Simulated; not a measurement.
# Ba4F8, r2SCAN: a self-consistent calculation at fixed positions

Program: an electronic-structure code (development build), plane waves with its own PAW datasets. The cell is strained, with displaced atoms. It was generated, and needn't be a real material.

## Input

Lengths are in Å, energies in eV and positions fractional. Keys for the starting density, mixing and convergence are left out.

```yaml
crystal:
  lattice:
    - [-3.099505, 0.060626, 3.111593]
    - [3.213143, -6.330857, 3.103978]
    - [2.881885, 6.120851, 3.015225]
  atoms:
    - { symbol: Ba, position: [0.975713, 0.974433, 0.012396] }
    - { symbol: Ba, position: [0.010487, 0.515541, 0.509909] }
    - { symbol: Ba, position: [0.510419, 0.9901, 0.505355] }
    - { symbol: Ba, position: [0.450312, 0.516164, 0.974915] }
    - { symbol: F, position: [0.015055, 0.101024, 0.360228] }
    - { symbol: F, position: [0.031985, 0.645776, 0.870238] }
    - { symbol: F, position: [0.495386, 0.132533, 0.884316] }
    - { symbol: F, position: [0.500714, 0.615765, 0.366628] }
    - { symbol: F, position: [0.989069, 0.390574, 0.158745] }
    - { symbol: F, position: [0.988927, 0.869241, 0.63385] }
    - { symbol: F, position: [0.564767, 0.3541, 0.610606] }
    - { symbol: F, position: [0.502583, 0.861219, 0.136279] }
kpoints:
  mp_grid: { grid: [4, 3, 3], shift: [0.0, 0.5, 0.5] }
magnetization:
  spin_polarized: false
scf:
  occupations: { method: fermi_dirac, width: 0.0739 }
  lower_state_search: "off"
hamiltonian:
  pseudopotentials: { kind: paw }
  xc: r2scan
basis:
  ecutwfc: 500
```

## Result

- Free energy: -30361.4948 eV per cell, -2530.1246 eV per atom (its zero depends on the PAW datasets)
- Energy extrapolated to zero smearing: -30361.4948 eV per cell
- Valence electrons: 96
- k-points at the start of the run: 19
- Spin: not polarised

Electrons near each atom are the smooth valence density's integral over a sphere (radii in Å: Ba 1.40, F 0.96). The spheres may overlap, only waves up to 11 Å⁻¹ are summed, and the values aren't ionic charges.

| Atom | Electrons |
|---|---|
| Ba 1 | 7.41 |
| Ba 2 | 7.41 |
| Ba 3 | 7.37 |
| Ba 4 | 7.38 |
| F 5 | 6.74 |
| F 6 | 6.79 |
| F 7 | 6.71 |
| F 8 | 6.73 |
| F 9 | 6.72 |
| F 10 | 6.74 |
| F 11 | 6.74 |
| F 12 | 6.76 |

Long-wave Fourier components of the smooth valence density, as its integral over the cell times exp(-iG·r), in electrons:

| h k l | d, Å | Re | Im |
|---|---|---|---|
| 0 1 0 | 7.256 | 0.43 | 4.55 |
| 0 0 1 | 6.935 | -0.90 | -1.00 |
| 0 1 -1 | 6.219 | 0.97 | 2.38 |
| 1 0 0 | 4.391 | 0.55 | 0.61 |
| 0 1 1 | 4.315 | 0.27 | 1.81 |
| 0 2 -1 | 3.809 | -2.93 | 2.87 |
| 1 -1 0 | 3.777 | -2.03 | -0.94 |
| 1 0 1 | 3.743 | -1.07 | -3.56 |
| 1 1 0 | 3.736 | 2.68 | 3.97 |
| 1 0 -1 | 3.678 | 0.09 | -2.82 |
| 0 1 -2 | 3.668 | 0.74 | 2.21 |
| 1 -1 1 | 3.635 | 21.0 | 0.56 |
| 0 2 0 | 3.628 | 16.8 | 0.34 |
| 1 1 -1 | 3.541 | 20.7 | 1.86 |

This state isn't known to be the ground state.
